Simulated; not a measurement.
# Ho2Cl2O4H4, a composed functional: a self-consistent calculation at fixed positions

Program: an electronic-structure code (development build), plane waves with its own PAW datasets. The cell is strained, with displaced atoms. It was generated, and needn't be a real material.

## Input

Lengths are in Å, energies in eV and positions fractional. Keys for the starting density, mixing and convergence are left out.

```yaml
crystal:
  lattice:
    - [6.251651, -0.004866, -0.003908]
    - [-0.002837, 3.638449, -8.6e-05]
    - [-1.95588, 0.001369, 6.356073]
  atoms:
    - { symbol: Ho, position: [0.292285, 0.261956, 0.116949] }
    - { symbol: Ho, position: [0.705491, 0.757238, 0.897157] }
    - { symbol: Cl, position: [0.237885, 0.743085, 0.426922] }
    - { symbol: Cl, position: [0.759193, 0.247812, 0.567301] }
    - { symbol: O, position: [0.102995, 0.754146, 0.913367] }
    - { symbol: O, position: [0.899092, 0.256733, 0.090355] }
    - { symbol: H, position: [0.120135, 0.763174, 0.775473] }
    - { symbol: H, position: [0.865915, 0.2572, 0.21969] }
    - { symbol: O, position: [0.557355, 0.765103, 0.154085] }
    - { symbol: O, position: [0.448975, 0.259431, 0.816512] }
    - { symbol: H, position: [0.657645, 0.745985, 0.301663] }
    - { symbol: H, position: [0.332318, 0.241888, 0.703654] }
kpoints:
  mp_grid: { grid: [3, 5, 3], shift: [0.0, 0.0, 0.5] }
magnetization:
  spin_polarized: false
scf:
  occupations: { method: fermi_dirac }
  lower_state_search: "off"
hamiltonian:
  pseudopotentials: { kind: paw }
  xc: { exchange: { slater: 0.35, b88: 0.65 }, correlation: lyp }
basis:
  ecutwfc: 420
```

## Result

- Free energy: -26899.6946 eV per cell, -2241.6412 eV per atom (its zero depends on the PAW datasets)
- Energy extrapolated to zero smearing: -26898.9622 eV per cell
- Valence electrons: 84
- k-points at the start of the run: 23
- Spin: not polarised

Electrons near each atom are the smooth valence density's integral over a sphere (radii in Å: Ho 1.40, Cl 1.28, O 0.95, H 0.66). The spheres may overlap, only waves up to 11 Å⁻¹ are summed, and the values aren't ionic charges.

| Atom | Electrons |
|---|---|
| Ho 1 | 18.83 |
| Ho 2 | 18.92 |
| Cl 3 | 6.21 |
| Cl 4 | 6.20 |
| O 5 | 5.86 |
| O 6 | 5.88 |
| H 7 | 1.08 |
| H 8 | 1.12 |
| O 9 | 5.86 |
| O 10 | 5.93 |
| H 11 | 0.96 |
| H 12 | 1.31 |

Long-wave Fourier components of the smooth valence density, as its integral over the cell times exp(-iG·r), in electrons:

| h k l | d, Å | Re | Im |
|---|---|---|---|
| 0 0 1 | 6.355 | 32.5 | -1.02 |
| 1 0 0 | 5.974 | -10.3 | 0.11 |
| 1 0 -1 | 5.181 | 12.2 | 1.59 |
| 1 0 1 | 3.826 | -19.3 | 0.54 |
| 0 1 0 | 3.638 | -0.45 | -0.01 |
| 1 0 -2 | 3.227 | 19.6 | 2.21 |
| 0 0 2 | 3.177 | 7.66 | -1.28 |
| 0 1 -1 | 3.158 | 11.2 | 0.82 |
| 0 1 1 | 3.158 | -11.4 | 2.46 |
| 1 -1 0 | 3.110 | 16.7 | 1.86 |
| 1 1 0 | 3.105 | -16.9 | 1.75 |
| 2 0 -1 | 3.075 | -14.1 | -2.71 |
| 2 0 0 | 2.987 | -20.8 | -0.73 |
| 1 -1 -1 | 2.979 | 14.6 | 2.23 |

This state isn't known to be the ground state.
